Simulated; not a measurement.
# Si4Os4Nd2, PBE: a self-consistent calculation at fixed positions

Program: an electronic-structure code (development build), plane waves with its own PAW datasets. The cell matches entry 1538246 of the Crystallography Open Database, at 0.986 times its volume per atom.

## Input

Lengths are in Å, energies in eV and positions fractional. Keys for the starting density, mixing and convergence are left out.

```yaml
crystal:
  lattice:
    - [0.0, 0.0, 9.83230688]
    - [4.1440729, 0.0, 0.0]
    - [0.0, 4.1440729, 0.0]
  atoms:
    - { symbol: Si, position: [0.375, 0.0, 0.0] }
    - { symbol: Si, position: [0.875, 0.5, 0.5] }
    - { symbol: Si, position: [0.125, 0.5, 0.5] }
    - { symbol: Si, position: [0.625, 0.0, 0.0] }
    - { symbol: Os, position: [0.25, 0.0, 0.5], spin: 2.0 }
    - { symbol: Os, position: [0.75, 0.5, 0.0], spin: 2.0 }
    - { symbol: Os, position: [0.25, 0.5, 0.0], spin: 2.0 }
    - { symbol: Os, position: [0.75, 0.0, 0.5], spin: 2.0 }
    - { symbol: Nd, position: [0.0, 0.0, 0.0], spin: 3.0 }
    - { symbol: Nd, position: [0.5, 0.5, 0.5], spin: 3.0 }
kpoints:
  mp_grid: { grid: [2, 4, 4], shift: [0.0, 0.5, 0.5] }
magnetization:
  spin_polarized: true
scf:
  occupations: { method: fermi_dirac }
hamiltonian:
  pseudopotentials: { kind: paw }
  xc: pbe
basis:
  ecutwfc: 420
```

## Result

- Free energy: -62749.9698 eV per cell, -6274.9970 eV per atom (its zero depends on the PAW datasets)
- Energy extrapolated to zero smearing: -62749.7509 eV per cell
- Valence electrons: 108
- k-points at the start of the run: 16 (the crystal's symmetry wasn't imposed)
- Spin: collinear
- Total spin moment of the cell: about 6.3 μB

Electrons near each atom are the smooth valence density's integral over a sphere (radii in Å: Si 1.40, Os 1.40, Nd 1.40). The spheres may overlap, only waves up to 11 Å⁻¹ are summed, and the values aren't ionic charges. The spin moments are the program's own, from other spheres that don't overlap.

| Atom | Electrons | Spin moment, μB |
|---|---|---|
| Si 1 | 4.09 | 0.00 |
| Si 2 | 4.09 | 0.00 |
| Si 3 | 4.09 | 0.00 |
| Si 4 | 4.09 | 0.00 |
| Os 5 | 15.11 | -0.08 |
| Os 6 | 15.11 | -0.08 |
| Os 7 | 15.11 | -0.08 |
| Os 8 | 15.11 | -0.08 |
| Nd 9 | 11.59 | 3.16 |
| Nd 10 | 11.59 | 3.16 |

Long-wave Fourier components of the smooth valence density, as its integral over the cell times exp(-iG·r), in electrons:

| h k l | d, Å | Re | Im |
|---|---|---|---|
| 2 0 0 | 4.916 | -31.0 | 0.00 |
| 1 0 1 | 3.819 | 11.8 | 0.00 |
| 1 0 -1 | 3.819 | 11.8 | 0.00 |
| 1 1 0 | 3.819 | 11.8 | 0.00 |
| 1 -1 0 | 3.819 | 11.8 | 0.00 |
| 0 1 1 | 2.930 | -18.7 | 0.00 |
| 0 1 -1 | 2.930 | -18.7 | 0.00 |
| 3 0 1 | 2.571 | 12.3 | 0.00 |
| 3 0 -1 | 2.571 | 12.3 | 0.00 |
| 3 1 0 | 2.571 | 12.3 | 0.00 |
| 3 -1 0 | 2.571 | 12.3 | 0.00 |
| 2 1 1 | 2.517 | 39.5 | 0.00 |
| 2 1 -1 | 2.517 | 39.5 | 0.00 |
| 2 -1 1 | 2.517 | 39.5 | 0.00 |

This state isn't known to be the ground state. An open f shell has many self-consistent states, and a run often ends in a higher one.
